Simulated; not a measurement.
# I8Te8Au8, a composed functional: a self-consistent calculation at fixed positions

Program: an electronic-structure code (development build), plane waves with its own PAW datasets. The cell is a crystal's, with a point defect. It was generated, and needn't be a real material. It carries a charge of +2 e.

## Input

Lengths are in Å, energies in eV and positions fractional. Keys for the starting density, mixing and convergence are left out.

```yaml
crystal:
  lattice:
    - [7.144064, 0.048457, -0.00013]
    - [-1.93441, 7.410822, 6.83778]
    - [-2.035449, -7.445408, 6.846167]
  atoms:
    - { symbol: I, position: [0.680549, 0.57539, 0.438753] }
    - { symbol: Te, position: [0.678443, 0.058597, 0.936667] }
    - { symbol: Te, position: [0.315732, 0.07323, 0.429362] }
    - { symbol: Te, position: [0.323085, 0.579972, 0.944595] }
    - { symbol: Te, position: [0.333405, 0.939206, 0.06438] }
    - { symbol: Te, position: [0.336356, 0.440841, 0.576776] }
    - { symbol: Te, position: [0.667834, 0.422717, 0.053867] }
    - { symbol: Te, position: [0.661261, 0.938879, 0.547271] }
    - { symbol: Au, position: [0.465525, 0.182512, 0.047193] }
    - { symbol: Au, position: [0.460451, 0.676708, 0.545419] }
    - { symbol: Au, position: [0.533537, 0.9456, 0.311313] }
    - { symbol: Au, position: [0.525059, 0.456893, 0.805135] }
    - { symbol: Au, position: [0.523335, 0.319859, 0.450535] }
    - { symbol: Au, position: [0.530633, 0.801999, 0.955495] }
    - { symbol: Au, position: [0.4699, 0.555009, 0.190761] }
    - { symbol: Au, position: [0.457258, 0.036832, 0.693029] }
    - { symbol: I, position: [0.175286, 0.244654, 0.143631] }
    - { symbol: I, position: [0.167754, 0.743248, 0.648201] }
    - { symbol: I, position: [0.818666, 0.851528, 0.246261] }
    - { symbol: I, position: [0.808547, 0.342148, 0.765379] }
    - { symbol: I, position: [0.817695, 0.266503, 0.340705] }
    - { symbol: Te, position: [0.826508, 0.766374, 0.854151] }
    - { symbol: I, position: [0.18906, 0.646168, 0.229864] }
    - { symbol: I, position: [0.18487, 0.149214, 0.729884] }
kpoints:
  mp_grid: { grid: [3, 2, 2], shift: [0.0, 0.5, 0.0] }
magnetization:
  spin_polarized: false
scf:
  occupations: { method: fermi_dirac }
  lower_state_search: "off"
hamiltonian:
  pseudopotentials: { kind: paw }
  xc: { exchange: rpw86, correlation: pbe }
total_charge: 2
basis:
  ecutwfc: 420
```

## Result

- Free energy: -222623.7159 eV per cell, -9275.9882 eV per atom (its zero depends on the PAW datasets)
- Energy extrapolated to zero smearing: -222623.5539 eV per cell
- Valence electrons: 414
- k-points at the start of the run: 6
- Spin: not polarised

Electrons near each atom are the smooth valence density's integral over a sphere (radii in Å: I 1.40, Te 1.40, Au 1.40). The spheres may overlap, only waves up to 11 Å⁻¹ are summed, and the values aren't ionic charges.

| Atom | Electrons |
|---|---|
| I 1 | 15.17 |
| Te 2 | 14.10 |
| Te 3 | 14.01 |
| Te 4 | 14.15 |
| Te 5 | 14.19 |
| Te 6 | 14.33 |
| Te 7 | 14.11 |
| Te 8 | 14.19 |
| Au 9 | 18.05 |
| Au 10 | 18.05 |
| Au 11 | 18.07 |
| Au 12 | 18.06 |
| Au 13 | 17.96 |
| Au 14 | 18.10 |
| Au 15 | 18.04 |
| Au 16 | 17.98 |
| I 17 | 15.05 |
| I 18 | 15.02 |
| I 19 | 15.07 |
| I 20 | 15.05 |
| I 21 | 15.04 |
| Te 22 | 13.95 |
| I 23 | 15.15 |
| I 24 | 15.09 |

Long-wave Fourier components of the smooth valence density, as the integral over the cell of the density times exp(-iG·r), in electrons:

| h k l | d, Å | Re | Im |
|---|---|---|---|
| 0 0 1 | 10.070 | 2.43 | -2.78 |
| 0 1 0 | 10.059 | -1.31 | 3.11 |
| 0 1 -1 | 7.428 | 1.52 | 0.82 |
| 1 0 0 | 6.861 | -136 | -3.24 |
| 0 1 1 | 6.842 | 5.13 | -0.75 |
| 1 0 -1 | 6.335 | -2.35 | 0.69 |
| 1 -1 0 | 6.269 | 2.24 | 2.71 |
| 1 -1 -1 | 5.704 | -12.8 | 3.51 |
| 1 1 0 | 5.212 | 3.80 | -2.81 |
| 1 0 1 | 5.178 | 4.26 | 1.28 |
| 1 1 -1 | 5.072 | -5.15 | -2.04 |
| 0 0 2 | 5.035 | 8.54 | -4.60 |
| 0 2 0 | 5.029 | 5.63 | -2.57 |
| 1 -1 1 | 5.008 | 5.86 | 4.32 |

This state isn't known to be the ground state.
